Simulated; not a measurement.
# YbGe2Al2, HSE06: a self-consistent calculation at fixed positions

Program: an electronic-structure code (development build), plane waves with its own PAW datasets. The cell matches entry 1519095 of the Crystallography Open Database, at 0.991 times its volume per atom.

## Input

Lengths are in Å, energies in eV and positions fractional. Keys for the starting density, mixing and convergence are left out.

```yaml
crystal:
  lattice:
    - [2.082899, 3.607686, 0.0]
    - [-2.082899, 3.607686, 0.0]
    - [0.0, 0.0, 7.046667]
  atoms:
    - { symbol: Yb, position: [0.0, 0.0, 0.0] }
    - { symbol: Ge, position: [0.33333, 0.33334, 0.2585] }
    - { symbol: Ge, position: [0.66667, 0.66666, 0.7415] }
    - { symbol: Al, position: [0.33333, 0.33334, 0.6323] }
    - { symbol: Al, position: [0.66667, 0.66666, 0.3677] }
kpoints:
  mp_grid: { grid: [3, 3, 2], shift: [0, 0, 0] }
magnetization:
  spin_polarized: false
scf:
  occupations: { method: fermi_dirac }
hamiltonian:
  pseudopotentials: { kind: paw }
  xc: hse06
basis:
  ecutwfc: 420
```

## Result

The hybrid ran on the mesh above. Its free energy and density were then corrected to a 5×5×3 mesh, by adding the change that a PBE run showed between the two meshes.

- Free energy: -23463.3812 eV per cell, -4692.6762 eV per atom (its zero depends on the PAW datasets)
- Valence electrons: 58
- k-points at the start of the run: 6
- Spin: not polarised

Electrons near each atom are the smooth valence density's integral over a sphere (radii in Å: Yb 1.40, Ge 1.40, Al 1.40). The spheres may overlap, only waves up to 11 Å⁻¹ are summed, and the values aren't ionic charges.

| Atom | Electrons |
|---|---|
| Yb 1 | 22.11 |
| Ge 2 | 13.22 |
| Ge 3 | 13.22 |
| Al 4 | 2.18 |
| Al 5 | 2.18 |

Long-wave Fourier components of the smooth valence density, as its integral over the cell times exp(-iG·r), in electrons:

| h k l | d, Å | Re | Im |
|---|---|---|---|
| 0 0 1 | 7.047 | 17.7 | 0.00 |
| 0 1 0 | 3.608 | 6.50 | 0.00 |
| 1 0 0 | 3.608 | 6.50 | 0.00 |
| 1 1 0 | 3.608 | 6.50 | 0.00 |
| 0 0 2 | 3.523 | -3.31 | 0.00 |
| 0 1 1 | 3.211 | 1.41 | 0.00 |
| 0 1 -1 | 3.211 | 34.8 | 0.00 |
| 1 0 1 | 3.211 | 1.41 | 0.00 |
| 1 0 -1 | 3.211 | 34.8 | 0.00 |
| 1 1 1 | 3.211 | 34.8 | 0.00 |
| 1 1 -1 | 3.211 | 1.41 | 0.00 |
| 0 1 2 | 2.521 | 24.8 | 0.00 |
| 0 1 -2 | 2.521 | 22.0 | 0.00 |
| 1 0 2 | 2.521 | 24.8 | 0.00 |

This state isn't known to be the ground state.
